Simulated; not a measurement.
# TbCd2, r2SCAN +U: a self-consistent calculation at fixed positions

Program: an electronic-structure code (development build), plane waves with its own PAW datasets. The cell is a known structure type with other elements put in, at an estimated volume. It was generated, and needn't be a real material.

## Input

Lengths are in Å, energies in eV and positions fractional. Keys for the starting density, mixing and convergence are left out.

```yaml
crystal:
  lattice:
    - [4.819588, 0.0, 0.0]
    - [-2.409794, 4.173888, 0.0]
    - [0.0, 0.0, 3.452315]
  atoms:
    - { symbol: Tb, position: [0.0, 0.0, 0.0] }
    - { symbol: Cd, position: [0.3333, 0.6667, 0.5] }
    - { symbol: Cd, position: [0.6666, 0.3333, 0.5] }
kpoints:
  mp_grid: { grid: [4, 4, 5], shift: [0.0, 0.0, 0.0] }
magnetization:
  spin_polarized: false
scf:
  occupations: { method: fermi_dirac }
hamiltonian:
  pseudopotentials: { kind: paw }
  xc: r2scan
  hubbard:
    projectors: all-electron-ortho-atomic
    sites: [{ species: Tb, l: f, u: 5.31, j: 0.94 }]
basis:
  ecutwfc: 500
```

## Result

- Free energy: -26489.3900 eV per cell, -8829.7967 eV per atom (its zero depends on the PAW datasets)
- Energy extrapolated to zero smearing: -26489.3461 eV per cell
- Valence electrons: 59
- k-points at the start of the run: 42 (the crystal's symmetry wasn't imposed)
- Spin: not polarised

Electrons near each atom are the smooth valence density's integral over a sphere (radii in Å: Tb 1.40, Cd 1.40). The spheres may overlap, only waves up to 11 Å⁻¹ are summed, and the values aren't ionic charges.

| Atom | Electrons |
|---|---|
| Tb 1 | 16.66 |
| Cd 2 | 18.92 |
| Cd 3 | 18.92 |

Eigenvalues of the Hubbard occupation matrices (for one spin):

- Tb 1 4f: 0.01 0.02 0.02 1.00 1.00 1.00 1.00

Long-wave Fourier components of the smooth valence density, as its integral over the cell times exp(-iG·r), in electrons:

| h k l | d, Å | Re | Im |
|---|---|---|---|
| 0 1 0 | 4.174 | -1.95 | 0.00 |
| 1 0 0 | 4.174 | -1.96 | -0.01 |
| 1 -1 0 | 4.174 | -1.96 | -0.01 |
| 0 0 1 | 3.452 | -16.8 | 0.00 |
| 0 1 1 | 2.660 | 22.6 | 0.00 |
| 0 1 -1 | 2.660 | 22.6 | 0.00 |
| 1 0 1 | 2.660 | 22.6 | 0.00 |
| 1 0 -1 | 2.660 | 22.6 | 0.00 |
| 1 -1 1 | 2.660 | 22.6 | 0.00 |
| 1 -1 -1 | 2.660 | 22.6 | 0.00 |
| 1 1 0 | 2.410 | 31.9 | 0.01 |
| 1 -2 0 | 2.410 | 31.9 | 0.01 |
| 2 -1 0 | 2.410 | 31.9 | 0.01 |
| 0 2 0 | 2.087 | -1.59 | 0.00 |

This state isn't known to be the ground state.
